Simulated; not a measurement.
# NaF11Cd2Pd, r2SCAN: a self-consistent calculation at fixed positions

Program: an electronic-structure code (development build), plane waves with its own PAW datasets. The cell is a known structure type with other elements put in, at an estimated volume. It was generated, and needn't be a real material.

## Input

Lengths are in Å, energies in eV and positions fractional. Keys for the starting density, mixing and convergence are left out.

```yaml
crystal:
  lattice:
    - [5.95263686, -2.04848245, 5.12458425]
    - [-0.82788659, 5.90569534, 0.0]
    - [-2.25669445, -2.04848245, 5.12458425]
  atoms:
    - { symbol: Na, position: [0.0, 0.0, 0.0] }
    - { symbol: F, position: [0.3479, 0.7396, 0.2608] }
    - { symbol: F, position: [0.6521, 0.2604, 0.7392] }
    - { symbol: F, position: [0.5, 0.5, 0.5] }
    - { symbol: F, position: [0.6985, 0.2033, 0.2204] }
    - { symbol: F, position: [0.3015, 0.7967, 0.7796] }
    - { symbol: Cd, position: [0.2313, 0.4993, 0.5007] }
    - { symbol: Cd, position: [0.7687, 0.5007, 0.4993] }
    - { symbol: Pd, position: [0.5, 0.0, 0.0] }
    - { symbol: F, position: [0.9998, 0.3344, 0.3351] }
    - { symbol: F, position: [0.0002, 0.6656, 0.6649] }
    - { symbol: F, position: [0.3011, 0.2207, 0.2026] }
    - { symbol: F, position: [0.6989, 0.7793, 0.7974] }
    - { symbol: F, position: [0.1098, 0.2662, 0.7336] }
    - { symbol: F, position: [0.8902, 0.7338, 0.2664] }
kpoints:
  mp_grid: { grid: [3, 4, 4], shift: [0.5, 0.5, 0.5] }
magnetization:
  spin_polarized: false
scf:
  occupations: { method: fermi_dirac }
  lower_state_search: "off"
hamiltonian:
  pseudopotentials: { kind: paw }
  xc: r2scan
basis:
  ecutwfc: 500
```

## Result

- Free energy: -33908.9530 eV per cell, -2260.5969 eV per atom (its zero depends on the PAW datasets)
- Energy extrapolated to zero smearing: -33908.7693 eV per cell
- Valence electrons: 144
- k-points at the start of the run: 24
- Spin: not polarised

Electrons near each atom are the smooth valence density's integral over a sphere (radii in Å: Na 1.40, F 0.96, Cd 1.40, Pd 1.40). The spheres may overlap, only waves up to 11 Å⁻¹ are summed, and the values aren't ionic charges.

| Atom | Electrons |
|---|---|
| Na 1 | 8.21 |
| F 2 | 6.62 |
| F 3 | 6.62 |
| F 4 | 6.62 |
| F 5 | 6.62 |
| F 6 | 6.62 |
| Cd 7 | 18.87 |
| Cd 8 | 18.87 |
| Pd 9 | 16.50 |
| F 10 | 6.63 |
| F 11 | 6.63 |
| F 12 | 6.61 |
| F 13 | 6.61 |
| F 14 | 6.62 |
| F 15 | 6.62 |

Long-wave Fourier components of the smooth valence density, as its integral over the cell times exp(-iG·r), in electrons:

| h k l | d, Å | Re | Im |
|---|---|---|---|
| 1 0 0 | 7.296 | -2.79 | 0.00 |
| 0 1 0 | 5.484 | -20.5 | 0.00 |
| 0 0 1 | 5.483 | -20.5 | 0.00 |
| 1 -1 0 | 5.125 | -15.4 | 0.00 |
| 1 0 1 | 5.125 | -15.5 | 0.00 |
| 1 -1 1 | 4.718 | -4.91 | 0.00 |
| 0 1 -1 | 4.301 | 71.8 | 0.00 |
| 1 1 0 | 3.892 | -10.2 | 0.00 |
| 1 0 -1 | 3.892 | -10.3 | 0.00 |
| 2 -1 1 | 3.693 | -13.7 | 0.00 |
| 2 0 0 | 3.648 | -11.7 | 0.00 |
| 0 1 1 | 3.559 | 51.8 | 0.00 |
| 2 -1 0 | 3.525 | 54.1 | 0.00 |
| 2 0 1 | 3.525 | 53.9 | 0.00 |

This state isn't known to be the ground state.
